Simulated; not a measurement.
# O2Se2La2Pd2, a composed functional +U: a self-consistent calculation at fixed positions

Program: an electronic-structure code (development build), plane waves with its own PAW datasets. The cell is a known structure type with other elements put in, then strained and with its atoms displaced. It was generated, and needn't be a real material.

## Input

Lengths are in Å, energies in eV and positions fractional. Keys for the starting density, mixing and convergence are left out.

```yaml
crystal:
  lattice:
    - [4.157028, -0.09077, 0.096707]
    - [-0.09077, 4.246515, 0.107095]
    - [0.206118, 0.228257, 8.659703]
  atoms:
    - { symbol: O, position: [0.251672, 0.77851, 0.988643] }
    - { symbol: O, position: [0.732395, 0.258708, 0.00127] }
    - { symbol: Se, position: [0.223946, 0.239418, 0.654551] }
    - { symbol: Se, position: [0.744133, 0.737762, 0.323559] }
    - { symbol: La, position: [0.28347, 0.221848, 0.163551] }
    - { symbol: La, position: [0.72696, 0.729488, 0.875307] }
    - { symbol: Pd, position: [0.289058, 0.757067, 0.495248] }
    - { symbol: Pd, position: [0.743801, 0.271949, 0.492791] }
kpoints:
  mp_grid: { grid: [4, 4, 2], shift: [0.5, 0.5, 0.5] }
magnetization:
  spin_polarized: false
scf:
  occupations: { method: fermi_dirac }
  lower_state_search: "off"
hamiltonian:
  pseudopotentials: { kind: paw }
  xc: { exchange: r2scan, correlation: pbesol }
  hubbard: { projectors: atomic, sites: [{ species: Pd, l: d, u_eff: 3.16 }] }
basis:
  ecutwfc: 500
```

## Result

- Free energy: -38655.6393 eV per cell, -4831.9549 eV per atom (its zero depends on the PAW datasets)
- Energy extrapolated to zero smearing: -38655.5486 eV per cell
- Valence electrons: 102
- k-points at the start of the run: 16
- Spin: not polarised

Electrons near each atom are the smooth valence density's integral over a sphere (radii in Å: O 0.95, Se 1.40, La 1.40, Pd 1.40). The spheres may overlap, only waves up to 11 Å⁻¹ are summed, and the values aren't ionic charges.

| Atom | Electrons |
|---|---|
| O 1 | 5.74 |
| O 2 | 5.75 |
| Se 3 | 15.20 |
| Se 4 | 15.33 |
| La 5 | 8.17 |
| La 6 | 8.31 |
| Pd 7 | 17.50 |
| Pd 8 | 17.50 |

Eigenvalues of the Hubbard occupation matrices (for one spin):

- Pd 7 4d: 0.93 0.95 0.97 0.98 0.99
- Pd 8 4d: 0.94 0.94 0.97 0.98 0.98

Long-wave Fourier components of the smooth valence density, as its integral over the cell times exp(-iG·r), in electrons:

| h k l | d, Å | Re | Im |
|---|---|---|---|
| 0 0 1 | 8.644 | -26.0 | -3.36 |
| 0 0 2 | 4.322 | 24.1 | 1.90 |
| 0 1 0 | 4.239 | -0.50 | 0.15 |
| 1 0 0 | 4.150 | -5.22 | 0.67 |
| 0 1 1 | 3.888 | 14.0 | 2.69 |
| 1 0 1 | 3.815 | 14.4 | 4.71 |
| 0 1 -1 | 3.728 | -10.3 | 1.99 |
| 1 0 -1 | 3.672 | -12.2 | -0.58 |
| 0 1 2 | 3.110 | -28.1 | -3.23 |
| 1 0 2 | 3.069 | -30.2 | -2.47 |
| 1 -1 0 | 3.035 | -2.63 | -2.12 |
| 0 1 -2 | 2.949 | 25.5 | 1.64 |
| 1 0 -2 | 2.923 | 21.2 | 1.44 |
| 1 1 0 | 2.901 | 2.85 | -9.55 |

This state isn't known to be the ground state.
